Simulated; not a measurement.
# I2Ge2Cd2, r2SCAN with spin-orbit coupling: a self-consistent calculation at fixed positions

Program: an electronic-structure code (development build), plane waves with its own PAW datasets. The cell is a known structure type with other elements put in, at an estimated volume. It was generated, and needn't be a real material.

## Input

Lengths are in Å, energies in eV and positions fractional. Keys for the starting density, mixing and convergence are left out.

```yaml
crystal:
  lattice:
    - [4.793139, 0.0, 0.0]
    - [-2.39657, 4.150985, 0.0]
    - [0.0, 0.0, 9.586279]
  atoms:
    - { symbol: I, position: [0.0, 0.0, 0.0] }
    - { symbol: I, position: [0.0, 0.0, 0.5] }
    - { symbol: Ge, position: [0.3333, 0.6667, 0.75] }
    - { symbol: Ge, position: [0.6666, 0.3333, 0.25] }
    - { symbol: Cd, position: [0.3333, 0.6667, 0.25] }
    - { symbol: Cd, position: [0.6666, 0.3333, 0.75] }
kpoints:
  mp_grid: { grid: [4, 4, 2], shift: [0.0, 0.0, 0.5] }
magnetization:
  noncollinear: true
  spin_orbit: true
scf:
  occupations: { method: fermi_dirac, width: 0.0163 }
hamiltonian:
  pseudopotentials: { kind: paw_fr }
  xc: r2scan
basis:
  ecutwfc: 500
```

## Result

- Free energy: -40151.0374 eV per cell, -6691.8396 eV per atom (its zero depends on the PAW datasets)
- Energy extrapolated to zero smearing: -40151.0355 eV per cell
- Valence electrons: 102
- k-points at the start of the run: 7
- Spin: spinor wavefunctions, with every site's spin moment under 0.01 μB

Electrons near each atom are the smooth valence density's integral over a sphere (radii in Å: I 1.40, Ge 1.40, Cd 1.40). The spheres may overlap, only waves up to 11 Å⁻¹ are summed, and the values aren't ionic charges.

| Atom | Electrons |
|---|---|
| I 1 | 15.02 |
| I 2 | 15.02 |
| Ge 3 | 12.55 |
| Ge 4 | 12.55 |
| Cd 5 | 18.65 |
| Cd 6 | 18.65 |

Long-wave Fourier components of the smooth valence density, as its integral over the cell times exp(-iG·r), in electrons:

| h k l | d, Å | Re | Im |
|---|---|---|---|
| 0 0 2 | 4.793 | -30.1 | 0.00 |
| 0 1 0 | 4.151 | -1.69 | 0.00 |
| 1 -1 0 | 4.151 | -1.71 | -0.01 |
| 1 0 0 | 4.151 | -1.71 | -0.01 |
| 0 1 1 | 3.809 | 7.96 | 0.00 |
| 0 1 -1 | 3.809 | -7.96 | 0.00 |
| 1 -1 1 | 3.809 | 7.96 | 0.00 |
| 1 -1 -1 | 3.809 | -7.96 | 0.00 |
| 1 0 1 | 3.809 | -7.96 | 0.00 |
| 1 0 -1 | 3.809 | 7.96 | 0.00 |
| 0 1 2 | 3.138 | 44.7 | 0.00 |
| 0 1 -2 | 3.138 | 44.7 | 0.00 |
| 1 0 2 | 3.138 | 44.7 | 0.01 |
| 1 0 -2 | 3.138 | 44.7 | 0.01 |

A later search on this cell and these settings reached a state 4.4 meV per atom lower, so the state above isn't the ground state.
